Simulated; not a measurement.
# SrN2, PBE: a self-consistent calculation at fixed positions

Program: an electronic-structure code (development build), plane waves with its own PAW datasets. The cell matches entry 1534678 of the Crystallography Open Database, at 1.019 times its volume per atom.

## Input

Lengths are in Å, energies in eV and positions fractional. Keys for the starting density, mixing and convergence are left out.

```yaml
crystal:
  lattice:
    - [0.0, 3.835437, 0.0]
    - [3.835437, 0.0, 0.0]
    - [1.917718, 1.917718, -3.160696]
  atoms:
    - { symbol: Sr, position: [0.0, 0.0, 0.0] }
    - { symbol: "N", position: [0.4024, 0.4024, 0.1952] }
    - { symbol: "N", position: [0.5976, 0.5976, 0.8048] }
kpoints:
  mp_grid: { grid: [6, 6, 6], shift: [0.0, 0.0, 0.5] }
magnetization:
  spin_polarized: false
scf:
  occupations: { method: fermi_dirac }
  lower_state_search: "off"
hamiltonian:
  pseudopotentials: { kind: paw }
  xc: pbe
basis:
  ecutwfc: 420
```

## Result

- Free energy: -4313.6817 eV per cell, -1437.8939 eV per atom (its zero depends on the PAW datasets)
- Energy extrapolated to zero smearing: -4313.6547 eV per cell
- Valence electrons: 20
- k-points at the start of the run: 28
- Spin: not polarised

Electrons near each atom are the smooth valence density's integral over a sphere (radii in Å: Sr 1.40, N 1.02). The spheres may overlap, only waves up to 11 Å⁻¹ are summed, and the values aren't ionic charges.

| Atom | Electrons |
|---|---|
| Sr 1 | 8.12 |
| N 2 | 5.35 |
| N 3 | 5.35 |

Long-wave Fourier components of the smooth valence density, as its integral over the cell times exp(-iG·r), in electrons:

| h k l | d, Å | Re | Im |
|---|---|---|---|
| 0 1 0 | 3.279 | -0.65 | 0.00 |
| 1 0 0 | 3.279 | -0.65 | 0.00 |
| 0 1 1 | 3.279 | -0.65 | 0.00 |
| 1 0 1 | 3.279 | -0.65 | 0.00 |
| 0 0 1 | 3.161 | 6.87 | 0.00 |
| 1 1 1 | 2.712 | 10.2 | 0.00 |
| 1 -1 0 | 2.712 | 10.2 | 0.00 |
| 1 1 0 | 2.058 | 3.85 | 0.00 |
| 1 -1 1 | 2.058 | 3.85 | 0.00 |
| 1 -1 -1 | 2.058 | 3.85 | 0.00 |
| 1 1 2 | 2.058 | 3.85 | 0.00 |
| 0 2 1 | 1.918 | 5.73 | 0.00 |
| 2 0 1 | 1.918 | 5.73 | 0.00 |
| 0 1 -1 | 1.847 | 2.94 | 0.00 |

This state isn't known to be the ground state.
